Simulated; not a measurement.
# Ru4Sr4Sn4, a composed functional: a self-consistent calculation at fixed positions

Program: an electronic-structure code (development build), plane waves with its own PAW datasets. The cell is a known structure type with other elements put in, at an estimated volume. It was generated, and needn't be a real material.

## Input

Lengths are in Å, energies in eV and positions fractional. Keys for the starting density, mixing and convergence are left out.

```yaml
crystal:
  lattice:
    - [4.491022, 0.0, 0.0]
    - [-2.245511, 3.889342, 0.0]
    - [0.0, 0.0, 18.41398]
  atoms:
    - { symbol: Ru, position: [0.3333, 0.6667, 0.1617] }
    - { symbol: Ru, position: [0.6666, 0.3333, 0.6617] }
    - { symbol: Ru, position: [0.3333, 0.6667, 0.3383] }
    - { symbol: Ru, position: [0.6667, 0.3334, 0.8383] }
    - { symbol: Sr, position: [0.0, 0.0, 0.0] }
    - { symbol: Sr, position: [0.0, 0.0, 0.5] }
    - { symbol: Sn, position: [0.3333, 0.6667, 0.6162] }
    - { symbol: Sn, position: [0.6666, 0.3333, 0.1162] }
    - { symbol: Sn, position: [0.3333, 0.6667, 0.8838] }
    - { symbol: Sn, position: [0.6667, 0.3334, 0.3838] }
    - { symbol: Sr, position: [0.0, 0.0, 0.25] }
    - { symbol: Sr, position: [0.0, 0.0, 0.75] }
kpoints:
  mp_grid: { grid: [5, 5, 1], shift: [0.0, 0.0, 0.5] }
magnetization:
  spin_polarized: false
scf:
  occupations: { method: fermi_dirac }
  lower_state_search: "off"
hamiltonian:
  pseudopotentials: { kind: paw }
  xc: { exchange: { rpw86: 0.78, slater: 0.22 }, correlation: lda }
basis:
  ecutwfc: 420
```

## Result

- Free energy: -62338.0817 eV per cell, -5194.8401 eV per atom (its zero depends on the PAW datasets)
- Energy extrapolated to zero smearing: -62337.9212 eV per cell
- Valence electrons: 160
- k-points at the start of the run: 9
- Spin: not polarised

Electrons near each atom are the smooth valence density's integral over a sphere (radii in Å: Ru 1.40, Sr 1.40, Sn 1.40). The spheres may overlap, only waves up to 11 Å⁻¹ are summed, and the values aren't ionic charges.

| Atom | Electrons |
|---|---|
| Ru 1 | 15.06 |
| Ru 2 | 15.06 |
| Ru 3 | 15.06 |
| Ru 4 | 15.06 |
| Sr 5 | 8.04 |
| Sr 6 | 8.04 |
| Sn 7 | 12.42 |
| Sn 8 | 12.42 |
| Sn 9 | 12.42 |
| Sn 10 | 12.42 |
| Sr 11 | 8.17 |
| Sr 12 | 8.17 |

Long-wave Fourier components of the smooth valence density, as its integral over the cell times exp(-iG·r), in electrons:

| h k l | d, Å | Re | Im |
|---|---|---|---|
| 0 0 2 | 9.207 | -21.3 | 0.00 |
| 0 0 4 | 4.604 | -46.3 | 0.00 |
| 1 0 0 | 3.889 | -19.5 | -0.01 |
| 0 1 0 | 3.889 | -19.5 | 0.01 |
| 1 -1 0 | 3.889 | -19.5 | -0.01 |
| 1 0 1 | 3.805 | -11.7 | 0.00 |
| 1 0 -1 | 3.805 | 11.7 | 0.00 |
| 0 1 1 | 3.805 | 11.7 | 0.00 |
| 0 1 -1 | 3.805 | -11.7 | 0.00 |
| 1 -1 1 | 3.805 | 11.7 | 0.00 |
| 1 -1 -1 | 3.805 | -11.7 | 0.00 |
| 1 0 2 | 3.583 | 7.77 | 0.01 |
| 1 0 -2 | 3.583 | 7.78 | -0.01 |
| 0 1 2 | 3.583 | 7.77 | -0.01 |

This state isn't known to be the ground state.
